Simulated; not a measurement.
# Se2ErRb, PBE +U with spin-orbit coupling: a self-consistent calculation at fixed positions

Program: an electronic-structure code (development build), plane waves with its own PAW datasets. The cell is a crystal's, with a point defect. It was generated, and needn't be a real material.

## Input

Lengths are in Å, energies in eV and positions fractional. Keys for the starting density, mixing and convergence are left out.

```yaml
crystal:
  lattice:
    - [2.173663, 3.713411, 0.005174]
    - [-2.031424, 3.631289, -0.003836]
    - [-2.062643, 1.184441, 7.567218]
  atoms:
    - { symbol: Se, position: [0.275, 0.535983, 0.675792] }
    - { symbol: Se, position: [0.667851, 0.587662, 0.303498] }
    - { symbol: Er, position: [0.514065, 0.007685, 0.484106], spin: 3, spin_axis: [-0.26003, 0.14932, 0.95398] }
    - { symbol: Rb, position: [0.925189, 0.089974, 0.014041] }
kpoints:
  mp_grid: { grid: [5, 5, 3], shift: [0.0, 0.0, 0.5] }
magnetization:
  noncollinear: true
  spin_orbit: true
scf:
  occupations: { method: fermi_dirac }
hamiltonian:
  pseudopotentials: { kind: paw_fr }
  xc: pbe
  hubbard:
    projectors: all-electron-ortho-atomic
    sites: [{ species: Er, l: f, u_eff: 6.68 }]
basis:
  ecutwfc: 420
```

## Result

- Free energy: -26312.6584 eV per cell, -6578.1646 eV per atom (its zero depends on the PAW datasets)
- Energy extrapolated to zero smearing: -26312.6584 eV per cell
- Valence electrons: 63
- k-points at the start of the run: 75
- Spin: spinor wavefunctions
- Total spin moment of the cell: about (-0.3, -1.3, 2.3) μB

Electrons near each atom are the smooth valence density's integral over a sphere (radii in Å: Se 1.40, Er 1.40, Rb 1.40). The spheres may overlap, only waves up to 11 Å⁻¹ are summed, and the values aren't ionic charges. The spin moments are the program's own, under a smooth weight round each atom that overlaps its neighbours', so an atom can show some of a neighbour's spin and they needn't add up to the total.

| Atom | Electrons | Spin moment (x, y, z), μB |
|---|---|---|
| Se 1 | 15.14 | 0.00, 0.00, 0.00 |
| Se 2 | 15.32 | 0.00, 0.00, 0.01 |
| Er 3 | 19.94 | -0.29, -1.27, 2.23 |
| Rb 4 | 7.49 | 0.00, 0.00, 0.00 |

Eigenvalues of the Hubbard occupation matrices (spin and orbital together):

- Er 3 4f: 0.00 0.01 0.04 1.00 1.00 1.00 1.00 1.00 1.00 1.00 1.00 1.00 1.00 1.00

Long-wave Fourier components of the smooth valence density, as the integral over the cell of the density times exp(-iG·r), in electrons:

| h k l | d, Å | Re | Im |
|---|---|---|---|
| 0 0 1 | 7.571 | -24.1 | -3.42 |
| 0 0 2 | 3.786 | 3.97 | 0.04 |
| 1 0 0 | 3.664 | -19.4 | 2.34 |
| 1 1 0 | 3.623 | -6.53 | 0.78 |
| 0 1 1 | 3.542 | 0.57 | -8.02 |
| 1 0 -1 | 3.522 | 1.97 | -2.36 |
| 1 1 1 | 3.493 | -2.63 | 1.89 |
| 0 1 0 | 3.424 | -2.08 | 5.57 |
| 1 0 1 | 3.111 | 40.6 | 7.26 |
| 1 1 -1 | 3.082 | 36.6 | -8.53 |
| 0 1 2 | 3.028 | 29.4 | -3.91 |
| 1 0 -2 | 2.868 | 9.03 | 7.29 |
| 1 1 2 | 2.855 | 2.31 | -2.90 |
| 0 1 -1 | 2.820 | -5.81 | -1.96 |

This state isn't known to be the ground state. An open f shell has many self-consistent states, and a run often ends in a higher one.
